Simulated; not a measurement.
# VO3Ba, PBE +U with spin-orbit coupling: a self-consistent calculation at fixed positions

Program: an electronic-structure code (development build), plane waves with its own PAW datasets. The cell is a known structure type with other elements put in, at an estimated volume. It was generated, and needn't be a real material.

## Input

Lengths are in Å, energies in eV and positions fractional. Keys for the starting density, mixing and convergence are left out.

```yaml
crystal:
  lattice:
    - [4.024209, 0.0, 0.0]
    - [0.0, 4.024209, 0.0]
    - [0.0, 0.0, 4.024209]
  atoms:
    - { symbol: V, position: [0.5, 0.5, 0.5], spin: 2, spin_axis: [0.0, 0.0, 1.0] }
    - { symbol: O, position: [0.5, 0.5, 0.0] }
    - { symbol: O, position: [0.0, 0.5, 0.5] }
    - { symbol: O, position: [0.5, 0.0, 0.5] }
    - { symbol: Ba, position: [0.0, 0.0, 0.0] }
kpoints:
  mp_grid: { grid: [5, 5, 5], shift: [0.5, 0.5, 0.5] }
magnetization:
  noncollinear: true
  spin_orbit: true
scf:
  occupations: { method: gaussian, width: 0.0822 }
hamiltonian:
  pseudopotentials: { kind: paw_fr }
  xc: pbe
  hubbard:
    projectors: all-electron-ortho-atomic
    sites: [{ species: V, l: d, u_eff: 1.62 }]
basis:
  ecutwfc: 420
```

## Result

- Free energy: -10573.2888 eV per cell, -2114.6578 eV per atom (its zero depends on the PAW datasets)
- Energy extrapolated to zero smearing: -10573.2870 eV per cell
- Valence electrons: 41
- k-points at the start of the run: 125 (the crystal's symmetry wasn't imposed)
- Spin: spinor wavefunctions
- Total spin moment of the cell: about (0.0, 0.0, 1.0) μB

Electrons near each atom are the smooth valence density's integral over a sphere (radii in Å: V 1.40, O 0.95, Ba 1.40). The spheres may overlap, only waves up to 11 Å⁻¹ are summed, and the values aren't ionic charges. The spin moments are the program's own, under a smooth weight round each atom that overlaps its neighbours', so an atom can show some of a neighbour's spin and they needn't add up to the total.

| Atom | Electrons | Spin moment (x, y, z), μB |
|---|---|---|
| V 1 | 12.69 | 0.00, 0.00, 1.02 |
| O 2 | 5.66 | 0.00, 0.00, 0.05 |
| O 3 | 5.66 | 0.00, 0.00, 0.03 |
| O 4 | 5.66 | 0.00, 0.00, 0.03 |
| Ba 5 | 7.43 | 0.00, 0.00, 0.00 |

Eigenvalues of the Hubbard occupation matrices (spin and orbital together):

- V 1 3d: 0.15 0.17 0.17 0.28 0.28 0.31 0.32 0.41 0.49 0.73

Long-wave Fourier components of the smooth valence density, as its integral over the cell times exp(-iG·r), in electrons:

| h k l | d, Å | Re | Im |
|---|---|---|---|
| 0 0 1 | 4.024 | -9.53 | 0.00 |
| 0 1 0 | 4.024 | -9.56 | 0.00 |
| 1 0 0 | 4.024 | -9.56 | 0.00 |
| 0 1 1 | 2.845 | 6.59 | 0.00 |
| 0 1 -1 | 2.845 | 6.59 | 0.00 |
| 1 0 1 | 2.845 | 6.59 | 0.00 |
| 1 0 -1 | 2.845 | 6.59 | 0.00 |
| 1 1 0 | 2.845 | 6.63 | 0.00 |
| 1 -1 0 | 2.845 | 6.58 | 0.00 |
| 1 1 1 | 2.323 | 6.10 | 0.00 |
| 1 1 -1 | 2.323 | 6.10 | 0.00 |
| 1 -1 1 | 2.323 | 6.12 | 0.00 |
| 1 -1 -1 | 2.323 | 6.12 | 0.00 |
| 0 0 2 | 2.012 | 15.7 | 0.00 |

This state isn't known to be the ground state.
